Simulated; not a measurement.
# O2Si4N4, r2SCAN: a self-consistent calculation at fixed positions

Program: an electronic-structure code (development build), plane waves with its own PAW datasets. The cell is a crystal's, with a point defect. It was generated, and needn't be a real material.

## Input

Lengths are in Å, energies in eV and positions fractional. Keys for the starting density, mixing and convergence are left out.

```yaml
crystal:
  lattice:
    - [4.354849, 2.72647, -0.009924]
    - [4.429795, -2.848085, 0.004401]
    - [0.003011, 0.012675, -4.890593]
  atoms:
    - { symbol: O, position: [0.218647, 0.780584, 0.765921] }
    - { symbol: O, position: [0.787891, 0.21384, 0.278676] }
    - { symbol: Si, position: [0.330016, 0.035384, 0.69909] }
    - { symbol: Si, position: [0.674516, 0.972589, 0.20351] }
    - { symbol: Si, position: [0.976739, 0.674987, 0.699138] }
    - { symbol: "N", position: [0.029895, 0.324478, 0.19889] }
    - { symbol: "N", position: [0.342101, 0.088923, 0.372509] }
    - { symbol: "N", position: [0.66185, 0.903526, 0.869666] }
    - { symbol: Si, position: [0.913902, 0.652649, 0.363862] }
    - { symbol: "N", position: [0.083373, 0.342676, 0.858595] }
kpoints:
  mp_grid: { grid: [4, 4, 4], shift: [0.0, 0.5, 0.5] }
magnetization:
  spin_polarized: false
scf:
  occupations: { method: fermi_dirac }
  lower_state_search: "off"
hamiltonian:
  pseudopotentials: { kind: paw }
  xc: r2scan
basis:
  ecutwfc: 500
```

## Result

- Free energy: -5223.0722 eV per cell, -522.3072 eV per atom (its zero depends on the PAW datasets)
- Energy extrapolated to zero smearing: -5223.0446 eV per cell
- Valence electrons: 48
- k-points at the start of the run: 32
- Spin: not polarised

Electrons near each atom are the smooth valence density's integral over a sphere (radii in Å: O 0.95, Si 1.40, N 1.02). The spheres may overlap, only waves up to 11 Å⁻¹ are summed, and the values aren't ionic charges.

| Atom | Electrons |
|---|---|
| O 1 | 5.97 |
| O 2 | 5.74 |
| Si 3 | 5.93 |
| Si 4 | 6.13 |
| Si 5 | 6.22 |
| N 6 | 4.80 |
| N 7 | 5.15 |
| N 8 | 5.37 |
| Si 9 | 5.18 |
| N 10 | 5.06 |

Long-wave Fourier components of the smooth valence density, as the integral over the cell of the density times exp(-iG·r), in electrons:

| h k l | d, Å | Re | Im |
|---|---|---|---|
| 0 0 1 | 4.891 | 1.07 | -0.03 |
| 0 1 0 | 4.765 | 7.23 | -2.81 |
| 1 0 0 | 4.648 | 7.48 | -1.13 |
| 1 1 0 | 4.391 | -9.13 | -2.26 |
| 0 1 -1 | 3.419 | 11.1 | 0.49 |
| 0 1 1 | 3.406 | -13.4 | -0.27 |
| 1 0 1 | 3.378 | 9.71 | 1.27 |
| 1 0 -1 | 3.361 | -6.34 | 2.32 |
| 1 1 1 | 3.269 | -3.94 | -0.29 |
| 1 1 -1 | 3.265 | 0.30 | 0.29 |
| 1 -1 0 | 2.787 | -9.29 | 4.58 |
| 1 2 0 | 2.621 | -6.51 | 3.87 |
| 2 1 0 | 2.563 | -4.06 | -1.50 |
| 0 0 2 | 2.445 | -11.5 | 8.95 |

This state isn't known to be the ground state.
